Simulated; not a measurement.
# As2N12, PBE: a self-consistent calculation at fixed positions

Program: an electronic-structure code (development build), plane waves with its own PAW datasets. The cell is a known structure type with other elements put in, then strained and with its atoms displaced. It was generated, and needn't be a real material.

## Input

Lengths are in Å, energies in eV and positions fractional. Keys for the starting density, mixing and convergence are left out.

```yaml
crystal:
  lattice:
    - [4.628485, 3.526983, -0.078565]
    - [4.758769, -3.700506, -0.001025]
    - [1.845539, 0.065617, -9.177722]
  atoms:
    - { symbol: As, position: [0.301969, 0.300896, 0.729037] }
    - { symbol: As, position: [0.703606, 0.712435, 0.260857] }
    - { symbol: "N", position: [0.455789, 0.012341, 0.63323] }
    - { symbol: "N", position: [0.978548, 0.561189, 0.355355] }
    - { symbol: "N", position: [0.397565, 0.994592, 0.058208] }
    - { symbol: "N", position: [0.033287, 0.610969, 0.951912] }
    - { symbol: "N", position: [0.007225, 0.212526, 0.74459] }
    - { symbol: "N", position: [0.76173, 0.019212, 0.249857] }
    - { symbol: "N", position: [0.781152, 0.224789, 0.755263] }
    - { symbol: "N", position: [0.763961, 0.201468, 0.245464] }
    - { symbol: "N", position: [0.51489, 0.863247, 0.550169] }
    - { symbol: "N", position: [0.121289, 0.481344, 0.455854] }
    - { symbol: "N", position: [0.35656, 0.08282, 0.924923] }
    - { symbol: "N", position: [0.928621, 0.661767, 0.061999] }
kpoints:
  mp_grid: { grid: [3, 3, 2], shift: [0.5, 0.0, 0.0] }
magnetization:
  spin_polarized: false
scf:
  occupations: { method: fermi_dirac }
  lower_state_search: "off"
hamiltonian:
  pseudopotentials: { kind: paw }
  xc: pbe
basis:
  ecutwfc: 420
```

## Result

- Free energy: -14304.2471 eV per cell, -1021.7319 eV per atom (its zero depends on the PAW datasets)
- Energy extrapolated to zero smearing: -14304.0611 eV per cell
- Valence electrons: 90
- k-points at the start of the run: 10
- Spin: not polarised

Electrons near each atom are the smooth valence density's integral over a sphere (radii in Å: As 1.40, N 1.02). The spheres may overlap, only waves up to 11 Å⁻¹ are summed, and the values aren't ionic charges.

| Atom | Electrons |
|---|---|
| As 1 | 14.09 |
| As 2 | 14.17 |
| N 3 | 5.28 |
| N 4 | 5.10 |
| N 5 | 4.87 |
| N 6 | 5.37 |
| N 7 | 5.17 |
| N 8 | 5.72 |
| N 9 | 4.97 |
| N 10 | 5.56 |
| N 11 | 5.12 |
| N 12 | 4.87 |
| N 13 | 4.99 |
| N 14 | 5.50 |

Long-wave Fourier components of the smooth valence density, as its integral over the cell times exp(-iG·r), in electrons:

| h k l | d, Å | Re | Im |
|---|---|---|---|
| 0 0 1 | 9.160 | -0.35 | 0.01 |
| 0 1 0 | 5.791 | 1.54 | -4.47 |
| 1 0 0 | 5.569 | -1.01 | 4.57 |
| 0 1 1 | 5.164 | 34.0 | 5.00 |
| 1 0 1 | 5.090 | 33.9 | -5.29 |
| 0 1 -1 | 4.664 | -25.1 | -2.12 |
| 1 1 0 | 4.591 | -37.9 | 2.95 |
| 0 0 2 | 4.580 | -23.0 | -1.99 |
| 1 1 1 | 4.492 | -0.41 | 2.33 |
| 1 0 -1 | 4.485 | -25.3 | 3.87 |
| 1 0 2 | 3.813 | 0.40 | -5.36 |
| 0 1 2 | 3.806 | -1.81 | 5.59 |
| 1 1 -1 | 3.803 | 3.10 | -0.02 |
| 1 1 2 | 3.639 | -5.09 | 0.54 |

This state isn't known to be the ground state.
